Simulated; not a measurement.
# AsSe, a composed functional: a self-consistent calculation at fixed positions

Program: an electronic-structure code (development build), plane waves with its own PAW datasets. The system is an isolated atom, molecule or cluster in a periodic box.

## Input

Lengths are in Å, energies in eV and positions fractional. Keys for the starting density, mixing and convergence are left out.

```yaml
crystal:
  lattice:
    - [13.300643, 0.0, 0.0]
    - [0.0, 11.714718, 0.0]
    - [0.0, 0.0, 10.787034]
  atoms:
    - { symbol: As, position: [0.367207204, 0.565839147, 0.472371533], spin: 3.0 }
    - { symbol: Se, position: [0.632792796, 0.434160853, 0.527628467], spin: 2.0 }
kpoints:
  mp_grid: { grid: [1, 1, 1], shift: [0, 0, 0] }
magnetization:
  spin_polarized: true
scf:
  occupations: { method: fermi_dirac }
hamiltonian:
  pseudopotentials: { kind: paw }
  xc: { preset: r2scan0, exx: 0.096 }
basis:
  ecutwfc: 500
```

## Result

- Free energy: -10337.0014 eV per cell, -5168.5007 eV per atom (its zero depends on the PAW datasets)
- Energy extrapolated to zero smearing: -10337.0013 eV per cell
- Valence electrons: 31
- k-points at the start of the run: 1
- Spin: collinear
- Total spin moment of the cell: about 1.0 μB

Electrons near each atom are the smooth valence density's integral over a sphere (radii in Å: As 1.40, Se 1.40). The spheres may overlap, only waves up to 11 Å⁻¹ are summed, and the values aren't ionic charges. The spin moments are the program's own, from other spheres that don't overlap.

| Atom | Electrons | Spin moment, μB |
|---|---|---|
| As 1 | 13.45 | 2.40 |
| Se 2 | 14.49 | -1.71 |

Long-wave Fourier components of the smooth valence density, as its integral over the cell times exp(-iG·r), in electrons:

| h k l | d, Å | Re | Im |
|---|---|---|---|
| 1 0 0 | 13.301 | -20.3 | 0.81 |
| 0 1 0 | 11.715 | -27.4 | -0.42 |
| 0 0 1 | 10.787 | -29.4 | 0.19 |
| 1 1 0 | 8.791 | 26.6 | -0.41 |
| 1 -1 0 | 8.791 | 9.32 | -1.03 |
| 1 0 1 | 8.378 | 15.6 | -0.92 |
| 1 0 -1 | 8.378 | 23.0 | -0.69 |
| 0 1 1 | 7.935 | 28.0 | 0.24 |
| 0 1 -1 | 7.935 | 24.1 | 0.60 |
| 1 1 1 | 6.815 | -23.3 | 0.53 |
| 1 1 -1 | 6.815 | -27.4 | 0.26 |
| 1 -1 1 | 6.815 | -4.24 | 1.09 |
| 1 -1 -1 | 6.815 | -13.5 | 0.94 |
| 2 0 0 | 6.650 | -2.71 | -1.08 |

This state isn't known to be the ground state.
